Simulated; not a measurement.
# Pb4F4Br4, a composed functional: a self-consistent calculation at fixed positions

Program: an electronic-structure code (development build), plane waves with its own PAW datasets. The cell is a crystal's, with a point defect. It was generated, and needn't be a real material.

## Input

Lengths are in Å, energies in eV and positions fractional. Keys for the starting density, mixing and convergence are left out.

```yaml
crystal:
  lattice:
    - [8.378288, -0.004226, -0.008047]
    - [-0.002113, 4.186817, -0.003102]
    - [4.181838, -0.007746, 7.61577]
  atoms:
    - { symbol: Pb, position: [0.405189, 0.458984, 0.223081] }
    - { symbol: F, position: [0.903773, 0.476283, 0.194954] }
    - { symbol: Pb, position: [0.341066, 0.99512, 0.813766] }
    - { symbol: Pb, position: [0.852557, 0.968836, 0.778369] }
    - { symbol: F, position: [0.981004, 0.969358, 0.023908] }
    - { symbol: F, position: [0.51239, 0.90376, 0.959154] }
    - { symbol: F, position: [0.21817, 0.494614, 0.022805] }
    - { symbol: Pb, position: [0.767116, 0.50575, 0.976681] }
    - { symbol: Br, position: [0.184794, 0.495875, 0.649712] }
    - { symbol: Br, position: [0.668329, 0.457575, 0.674933] }
    - { symbol: Br, position: [0.094529, 0.06144, 0.344065] }
    - { symbol: Br, position: [0.560306, 0.970691, 0.347913] }
kpoints:
  mp_grid: { grid: [3, 4, 3], shift: [0.5, 0.5, 0.0] }
magnetization:
  spin_polarized: false
scf:
  occupations: { method: fermi_dirac }
  lower_state_search: "off"
hamiltonian:
  pseudopotentials: { kind: paw }
  xc: { exchange: r2scan, correlation: pbesol }
basis:
  ecutwfc: 500
```

## Result

- Free energy: -62182.6786 eV per cell, -5181.8899 eV per atom (its zero depends on the PAW datasets)
- Energy extrapolated to zero smearing: -62182.6187 eV per cell
- Valence electrons: 112
- k-points at the start of the run: 18
- Spin: not polarised

Electrons near each atom are the smooth valence density's integral over a sphere (radii in Å: Pb 1.40, F 0.96, Br 1.40). The spheres may overlap, only waves up to 11 Å⁻¹ are summed, and the values aren't ionic charges.

| Atom | Electrons |
|---|---|
| Pb 1 | 11.83 |
| F 2 | 6.56 |
| Pb 3 | 11.71 |
| Pb 4 | 12.06 |
| F 5 | 6.61 |
| F 6 | 6.73 |
| F 7 | 6.65 |
| Pb 8 | 12.10 |
| Br 9 | 6.11 |
| Br 10 | 6.13 |
| Br 11 | 5.98 |
| Br 12 | 6.08 |

Long-wave Fourier components of the smooth valence density, as the integral over the cell of the density times exp(-iG·r), in electrons:

| h k l | d, Å | Re | Im |
|---|---|---|---|
| 0 0 1 | 7.620 | 30.3 | 6.48 |
| 1 0 0 | 7.348 | -2.08 | 1.90 |
| 1 0 1 | 7.336 | -4.97 | 8.69 |
| 1 0 -1 | 4.348 | 7.48 | 3.16 |
| 1 0 2 | 4.340 | 4.32 | -3.21 |
| 2 0 1 | 4.189 | -6.52 | -4.02 |
| 0 1 0 | 4.187 | -1.40 | 1.51 |
| 0 0 2 | 3.810 | -9.00 | 5.44 |
| 2 0 0 | 3.674 | -3.48 | 18.0 |
| 0 1 -1 | 3.672 | 2.48 | -12.7 |
| 2 0 2 | 3.668 | -4.50 | -18.2 |
| 0 1 1 | 3.667 | -8.28 | 23.2 |
| 1 -1 1 | 3.639 | 2.76 | -6.80 |
| 1 -1 0 | 3.638 | 4.09 | 0.45 |

This state isn't known to be the ground state.
